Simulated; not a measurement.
# Cs2Ag6Se4, PBE: a self-consistent calculation at fixed positions

Program: an electronic-structure code (development build), plane waves with its own PAW datasets. The cell is strained, with displaced atoms. It was generated, and needn't be a real material.

## Input

Lengths are in Å, energies in eV and positions fractional. Keys for the starting density, mixing and convergence are left out.

```yaml
crystal:
  lattice:
    - [-0.010455, 4.576248, 0.015916]
    - [8.619711, -2.307831, 0.002568]
    - [3.588568, -0.03833, -8.69331]
  atoms:
    - { symbol: Cs, position: [0.109673, 0.27271, 0.945423] }
    - { symbol: Cs, position: [0.855668, 0.724561, 0.031016] }
    - { symbol: Ag, position: [0.59828, 0.17322, 0.347342] }
    - { symbol: Ag, position: [0.407222, 0.799977, 0.651951] }
    - { symbol: Se, position: [0.545558, 0.06272, 0.777038] }
    - { symbol: Se, position: [0.507538, 0.929205, 0.217429] }
    - { symbol: Ag, position: [0.068158, 0.088673, 0.605788] }
    - { symbol: Ag, position: [0.955904, 0.893381, 0.412938] }
    - { symbol: Se, position: [0.177426, 0.381924, 0.300581] }
    - { symbol: Se, position: [0.839077, 0.618405, 0.689782] }
    - { symbol: Ag, position: [0.688602, 0.384528, 0.565744] }
    - { symbol: Ag, position: [0.346723, 0.62877, 0.445162] }
kpoints:
  mp_grid: { grid: [4, 3, 2], shift: [0.5, 0.0, 0.0] }
magnetization:
  spin_polarized: false
scf:
  occupations: { method: fermi_dirac }
  lower_state_search: "off"
hamiltonian:
  pseudopotentials: { kind: paw }
  xc: pbe
basis:
  ecutwfc: 420
```

## Result

- Free energy: -78765.7595 eV per cell, -6563.8133 eV per atom (its zero depends on the PAW datasets)
- Energy extrapolated to zero smearing: -78765.7532 eV per cell
- Valence electrons: 196
- k-points at the start of the run: 12
- Spin: not polarised

Electrons near each atom are the smooth valence density's integral over a sphere (radii in Å: Cs 1.40, Ag 1.40, Se 1.40). The spheres may overlap, only waves up to 11 Å⁻¹ are summed, and the values aren't ionic charges.

| Atom | Electrons |
|---|---|
| Cs 1 | 6.69 |
| Cs 2 | 6.69 |
| Ag 3 | 17.89 |
| Ag 4 | 17.96 |
| Se 5 | 14.93 |
| Se 6 | 14.92 |
| Ag 7 | 17.92 |
| Ag 8 | 17.93 |
| Se 9 | 14.83 |
| Se 10 | 14.94 |
| Ag 11 | 17.91 |
| Ag 12 | 17.94 |

Long-wave Fourier components of the smooth valence density, as the integral over the cell of the density times exp(-iG·r), in electrons:

| h k l | d, Å | Re | Im |
|---|---|---|---|
| 0 0 1 | 8.697 | -73.6 | 3.65 |
| 0 1 0 | 7.967 | 20.4 | 4.55 |
| 0 1 1 | 7.455 | -6.62 | -4.85 |
| 0 1 -1 | 5.003 | 11.7 | -2.93 |
| 0 1 2 | 4.629 | -4.06 | 7.14 |
| 1 -1 0 | 4.400 | -16.9 | 4.44 |
| 1 0 0 | 4.396 | -17.1 | 4.34 |
| 0 0 2 | 4.349 | -13.4 | -3.63 |
| 0 2 1 | 4.292 | 26.2 | 2.21 |
| 1 -1 -1 | 4.116 | -24.6 | 3.42 |
| 1 0 1 | 4.089 | -10.3 | 4.61 |
| 0 2 0 | 3.983 | 0.85 | -1.73 |
| 1 0 -1 | 3.777 | 13.3 | -2.11 |
| 1 -1 1 | 3.761 | 18.4 | 2.87 |

This state isn't known to be the ground state.
